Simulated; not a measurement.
# YRu2Si2, a composed functional: a self-consistent calculation at fixed positions

Program: an electronic-structure code (development build), plane waves with its own PAW datasets. The cell is a slab in vacuum. It was generated, and needn't be a real material.

## Input

Lengths are in Å, energies in eV and positions fractional. Keys for the starting density, mixing and convergence are left out.

```yaml
crystal:
  lattice:
    - [4.217487, 0.0, 0.0]
    - [0.01158, -4.196972, 0.0]
    - [0.0, 0.0, 17.542315]
  atoms:
    - { symbol: "Y", position: [0.684271, 0.294056, 0.172216] }
    - { symbol: Ru, position: [0.706557, 0.81687, 0.038209] }
    - { symbol: Ru, position: [0.147692, 0.31863, 0.021837] }
    - { symbol: Si, position: [0.166048, 0.798571, 0.237975] }
    - { symbol: Si, position: [0.153718, 0.820865, 0.101576] }
kpoints:
  mp_grid: { grid: [4, 4, 1], shift: [0.5, 0.5, 0.0] }
magnetization:
  spin_polarized: false
scf:
  occupations: { method: fermi_dirac, width: 0.016 }
  lower_state_search: "off"
hamiltonian:
  pseudopotentials: { kind: paw }
  xc: { exchange: r2scan, correlation: pbe }
basis:
  ecutwfc: 500
```

## Result

- Free energy: -16913.9124 eV per cell, -3382.7825 eV per atom (its zero depends on the PAW datasets)
- Energy extrapolated to zero smearing: -16913.9058 eV per cell
- Valence electrons: 51
- k-points at the start of the run: 8
- Spin: not polarised

Electrons near each atom are the smooth valence density's integral over a sphere (radii in Å: Y 1.40, Ru 1.40, Si 1.40). The spheres may overlap, only waves up to 11 Å⁻¹ are summed, and the values aren't ionic charges.

| Atom | Electrons |
|---|---|
| Y 1 | 8.68 |
| Ru 2 | 15.10 |
| Ru 3 | 14.86 |
| Si 4 | 3.06 |
| Si 5 | 3.91 |

Long-wave Fourier components of the smooth valence density, as its integral over the cell times exp(-iG·r), in electrons:

| h k l | d, Å | Re | Im |
|---|---|---|---|
| 0 0 1 | 17.542 | 39.3 | -21.5 |
| 0 0 2 | 8.771 | 19.8 | -23.0 |
| 0 0 3 | 5.847 | 12.9 | -13.9 |
| 0 0 4 | 4.386 | 15.1 | -10.7 |
| 1 0 0 | 4.218 | 3.55 | 4.95 |
| 0 1 0 | 4.197 | -0.47 | -2.77 |
| 1 0 1 | 4.101 | 8.01 | 3.78 |
| 1 0 -1 | 4.101 | -0.49 | 2.84 |
| 0 1 1 | 4.082 | -2.03 | -1.62 |
| 0 1 -1 | 4.082 | 1.36 | -1.70 |
| 1 0 2 | 3.801 | 10.7 | -0.60 |
| 1 0 -2 | 3.801 | -1.16 | -1.69 |
| 0 1 2 | 3.786 | -1.17 | 1.25 |
| 0 1 -2 | 3.786 | 1.58 | 1.69 |

This state isn't known to be the ground state.
